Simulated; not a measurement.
# O6CsClAs4, r2SCAN: a self-consistent calculation at fixed positions

Program: an electronic-structure code (development build), plane waves with its own PAW datasets. The cell is a known structure type with other elements put in, then strained and with its atoms displaced. It was generated, and needn't be a real material.

## Input

Lengths are in Å, energies in eV and positions fractional. Keys for the starting density, mixing and convergence are left out.

```yaml
crystal:
  lattice:
    - [5.596167, 0.020897, -0.024118]
    - [-2.779987, 4.74918, 0.006861]
    - [-0.040778, -0.010147, 9.331626]
  atoms:
    - { symbol: O, position: [0.496446, 0.989393, 0.32025] }
    - { symbol: O, position: [0.480866, 0.494483, 0.321408] }
    - { symbol: O, position: [0.028335, 0.513247, 0.303358] }
    - { symbol: O, position: [0.982751, 0.485315, 0.677135] }
    - { symbol: O, position: [0.499268, 0.492405, 0.691537] }
    - { symbol: O, position: [0.513138, 0.022617, 0.690206] }
    - { symbol: Cs, position: [0.013052, 0.999156, 0.4873] }
    - { symbol: Cl, position: [0.008062, 0.011469, 0.986673] }
    - { symbol: As, position: [0.309709, 0.655243, 0.212484] }
    - { symbol: As, position: [0.686926, 0.358998, 0.208357] }
    - { symbol: As, position: [0.345298, 0.692697, 0.789721] }
    - { symbol: As, position: [0.67109, 0.331419, 0.809631] }
kpoints:
  mp_grid: { grid: [4, 4, 2], shift: [0.5, 0.0, 0.0] }
magnetization:
  spin_polarized: false
scf:
  occupations: { method: fermi_dirac }
  lower_state_search: "off"
hamiltonian:
  pseudopotentials: { kind: paw }
  xc: r2scan
basis:
  ecutwfc: 500
```

## Result

- Free energy: -29638.2994 eV per cell, -2469.8583 eV per atom (its zero depends on the PAW datasets)
- Energy extrapolated to zero smearing: -29638.2994 eV per cell
- Valence electrons: 112
- k-points at the start of the run: 16
- Spin: not polarised

Electrons near each atom are the smooth valence density's integral over a sphere (radii in Å: O 0.95, Cs 1.40, Cl 1.28, As 1.40). The spheres may overlap, only waves up to 11 Å⁻¹ are summed, and the values aren't ionic charges.

| Atom | Electrons |
|---|---|
| O 1 | 5.63 |
| O 2 | 5.65 |
| O 3 | 5.93 |
| O 4 | 5.58 |
| O 5 | 5.63 |
| O 6 | 5.74 |
| Cs 7 | 6.70 |
| Cl 8 | 6.14 |
| As 9 | 15.35 |
| As 10 | 14.09 |
| As 11 | 14.29 |
| As 12 | 14.34 |

Long-wave Fourier components of the smooth valence density, as its integral over the cell times exp(-iG·r), in electrons:

| h k l | d, Å | Re | Im |
|---|---|---|---|
| 0 0 1 | 9.331 | 0.53 | -0.48 |
| 1 0 0 | 4.840 | -21.8 | -0.98 |
| 1 -1 0 | 4.808 | -25.9 | -0.75 |
| 0 1 0 | 4.760 | -24.6 | 0.22 |
| 0 0 2 | 4.666 | -51.9 | 4.37 |
| 1 0 -1 | 4.312 | 1.28 | 5.37 |
| 1 -1 -1 | 4.285 | -3.98 | -0.98 |
| 1 0 1 | 4.282 | -4.45 | -1.48 |
| 1 -1 1 | 4.263 | -1.96 | -1.58 |
| 0 1 -1 | 4.244 | -4.15 | -5.35 |
| 0 1 1 | 4.236 | -1.06 | 3.24 |
| 1 0 -2 | 3.374 | 29.8 | 4.24 |
| 1 -1 -2 | 3.359 | 32.9 | -2.00 |
| 1 0 2 | 3.345 | 29.7 | -1.77 |

This state isn't known to be the ground state.
